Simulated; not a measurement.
# Ge4Ba4Ag8Se16, a composed functional: a self-consistent calculation at fixed positions

Program: an electronic-structure code (development build), plane waves with its own PAW datasets. The cell is strained, with displaced atoms. It was generated, and needn't be a real material.

## Input

Lengths are in Å, energies in eV and positions fractional. Keys for the starting density, mixing and convergence are left out.

```yaml
crystal:
  lattice:
    - [-7.265897, -0.114918, 7.819391]
    - [7.62516, 0.017077, 8.126634]
    - [0.067914, 7.39242, -0.043052]
  atoms:
    - { symbol: Ge, position: [0.266587, 0.240678, 0.002609] }
    - { symbol: Ge, position: [0.236292, 0.730943, 0.465067] }
    - { symbol: Ge, position: [0.749753, 0.259519, 0.493212] }
    - { symbol: Ge, position: [0.749931, 0.748444, 0.993574] }
    - { symbol: Ba, position: [0.992364, 0.007396, 0.981453] }
    - { symbol: Ba, position: [0.020767, 0.476525, 0.494597] }
    - { symbol: Ba, position: [0.501188, 0.009423, 0.515231] }
    - { symbol: Ba, position: [0.475673, 0.477677, 0.055463] }
    - { symbol: Ag, position: [0.102696, 0.097856, 0.491009] }
    - { symbol: Ag, position: [0.089618, 0.589544, 0.013764] }
    - { symbol: Ag, position: [0.602513, 0.079623, 0.018706] }
    - { symbol: Ag, position: [0.610335, 0.605536, 0.495311] }
    - { symbol: Ag, position: [0.406674, 0.381488, 0.524625] }
    - { symbol: Ag, position: [0.407431, 0.883726, 0.997553] }
    - { symbol: Ag, position: [0.900174, 0.402287, 0.020285] }
    - { symbol: Ag, position: [0.886671, 0.884141, 0.522583] }
    - { symbol: Se, position: [0.235273, 0.444533, 0.196326] }
    - { symbol: Se, position: [0.213205, 0.900129, 0.697935] }
    - { symbol: Se, position: [0.756041, 0.439369, 0.688531] }
    - { symbol: Se, position: [0.75203, 0.93026, 0.20797] }
    - { symbol: Se, position: [0.44538, 0.226378, 0.776202] }
    - { symbol: Se, position: [0.45539, 0.704889, 0.291742] }
    - { symbol: Se, position: [0.937058, 0.233044, 0.293934] }
    - { symbol: Se, position: [0.909379, 0.730747, 0.806227] }
    - { symbol: Se, position: [0.052734, 0.28719, 0.814708] }
    - { symbol: Se, position: [0.090768, 0.745706, 0.27254] }
    - { symbol: Se, position: [0.567135, 0.26614, 0.287864] }
    - { symbol: Se, position: [0.575031, 0.76386, 0.832757] }
    - { symbol: Se, position: [0.260941, 0.0645, 0.190926] }
    - { symbol: Se, position: [0.298402, 0.594264, 0.713792] }
    - { symbol: Se, position: [0.776203, 0.052799, 0.705191] }
    - { symbol: Se, position: [0.77536, 0.581812, 0.211191] }
kpoints:
  mp_grid: { grid: [2, 2, 3], shift: [0.0, 0.5, 0.0] }
magnetization:
  spin_polarized: false
scf:
  occupations: { method: methfessel_paxton, width: 0.0105 }
  lower_state_search: "off"
hamiltonian:
  pseudopotentials: { kind: paw }
  xc: { exchange: b88, correlation: pbe }
basis:
  ecutwfc: 420
```

## Result

- Free energy: -189686.1172 eV per cell, -5927.6912 eV per atom (its zero depends on the PAW datasets)
- Energy extrapolated to zero smearing: -189686.1173 eV per cell
- Valence electrons: 504
- k-points at the start of the run: 6
- Spin: not polarised

Electrons near each atom are the smooth valence density's integral over a sphere (radii in Å: Ge 1.40, Ba 1.40, Ag 1.40, Se 1.40). The spheres may overlap, only waves up to 11 Å⁻¹ are summed, and the values aren't ionic charges.

| Atom | Electrons |
|---|---|
| Ge 1 | 12.72 |
| Ge 2 | 13.18 |
| Ge 3 | 12.76 |
| Ge 4 | 13.29 |
| Ba 5 | 7.34 |
| Ba 6 | 7.37 |
| Ba 7 | 7.32 |
| Ba 8 | 7.43 |
| Ag 9 | 17.90 |
| Ag 10 | 18.01 |
| Ag 11 | 17.92 |
| Ag 12 | 18.02 |
| Ag 13 | 17.96 |
| Ag 14 | 17.93 |
| Ag 15 | 18.00 |
| Ag 16 | 17.97 |
| Se 17 | 15.07 |
| Se 18 | 14.92 |
| Se 19 | 14.95 |
| Se 20 | 15.01 |
| Se 21 | 15.01 |
| Se 22 | 15.06 |
| Se 23 | 15.00 |
| Se 24 | 15.13 |
| Se 25 | 14.97 |
| Se 26 | 15.28 |
| Se 27 | 15.04 |
| Se 28 | 15.20 |
| Se 29 | 14.98 |
| Se 30 | 14.95 |
| Se 31 | 14.97 |
| Se 32 | 15.00 |

Long-wave Fourier components of the smooth valence density, as the integral over the cell of the density times exp(-iG·r), in electrons:

| h k l | d, Å | Re | Im |
|---|---|---|---|
| 0 1 0 | 11.118 | -7.99 | 9.29 |
| 1 0 0 | 10.647 | 1.94 | 8.14 |
| 1 1 0 | 7.967 | -5.74 | 4.14 |
| 1 -1 0 | 7.439 | 1.30 | 5.82 |
| 0 0 1 | 7.391 | 7.21 | -8.87 |
| 0 1 1 | 6.169 | -0.19 | 15.4 |
| 0 1 -1 | 6.141 | 5.95 | -1.54 |
| 1 0 -1 | 6.134 | 6.93 | -2.32 |
| 1 0 1 | 6.011 | -4.42 | -3.17 |
| 0 2 0 | 5.559 | -24.1 | -4.38 |
| 1 1 -1 | 5.453 | -92.5 | -0.33 |
| 1 1 1 | 5.385 | -96.1 | -3.11 |
| 2 0 0 | 5.324 | -15.2 | 8.09 |
| 1 -1 -1 | 5.292 | -38.8 | 5.31 |

This state isn't known to be the ground state.
